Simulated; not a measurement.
# DyPr, PBE +U: a self-consistent calculation at fixed positions

Program: an electronic-structure code (development build), plane waves with its own PAW datasets. The cell is a known structure type with other elements put in, at an estimated volume. It was generated, and needn't be a real material.

## Input

Lengths are in Å, energies in eV and positions fractional. Keys for the starting density, mixing and convergence are left out.

```yaml
crystal:
  lattice:
    - [4.24517655, 0.0, 0.0]
    - [0.0, 4.24517655, 0.0]
    - [0.0, 0.0, 4.24517655]
  atoms:
    - { symbol: Dy, position: [0.0, 0.0, 0.0], spin: 5.0 }
    - { symbol: Pr, position: [0.5, 0.5, 0.5], spin: 2.0 }
kpoints:
  mp_grid: { grid: [4, 4, 4], shift: [0.0, 0.0, 0.0] }
magnetization:
  spin_polarized: true
scf:
  occupations: { method: fermi_dirac }
hamiltonian:
  pseudopotentials: { kind: paw }
  xc: pbe
  hubbard:
    projectors: atomic
    sites:
      - { species: Dy, l: f, u: 3.34, j: 0.56 }
      - { species: Pr, l: f, u: 8.13, j: 0.84 }
basis:
  ecutwfc: 420
```

## Result

- Free energy: -17539.6327 eV per cell, -8769.8164 eV per atom (its zero depends on the PAW datasets)
- Energy extrapolated to zero smearing: -17539.5632 eV per cell
- Valence electrons: 33
- k-points at the start of the run: 36 (the crystal's symmetry wasn't imposed)
- Spin: collinear
- Total spin moment of the cell: about 6.9 μB

Electrons near each atom are the smooth valence density's integral over a sphere (radii in Å: Dy 1.40, Pr 1.40). The spheres may overlap, only waves up to 11 Å⁻¹ are summed, and the values aren't ionic charges. The spin moments are the program's own, from other spheres that don't overlap.

| Atom | Electrons | Spin moment, μB |
|---|---|---|
| Dy 1 | 17.84 | 4.37 |
| Pr 2 | 10.35 | 2.24 |

Long-wave Fourier components of the smooth valence density, as its integral over the cell times exp(-iG·r), in electrons:

| h k l | d, Å | Re | Im |
|---|---|---|---|
| 0 0 1 | 4.245 | 7.28 | 0.00 |
| 0 1 0 | 4.245 | 7.28 | 0.00 |
| 1 0 0 | 4.245 | 7.28 | 0.00 |
| 0 1 1 | 3.002 | 18.2 | 0.00 |
| 0 1 -1 | 3.002 | 18.2 | 0.00 |
| 1 0 1 | 3.002 | 18.2 | 0.00 |
| 1 0 -1 | 3.002 | 18.2 | 0.00 |
| 1 1 0 | 3.002 | 18.2 | 0.00 |
| 1 -1 0 | 3.002 | 18.2 | 0.00 |
| 1 1 1 | 2.451 | 6.85 | 0.00 |
| 1 1 -1 | 2.451 | 6.89 | 0.00 |
| 1 -1 1 | 2.451 | 6.89 | 0.00 |
| 1 -1 -1 | 2.451 | 6.89 | 0.00 |
| 0 0 2 | 2.123 | 12.4 | 0.00 |

A later search on this cell and these settings reached a state 1.5 meV per atom lower, so the state above isn't the ground state. An open f shell has many self-consistent states, and a run often ends in a higher one.
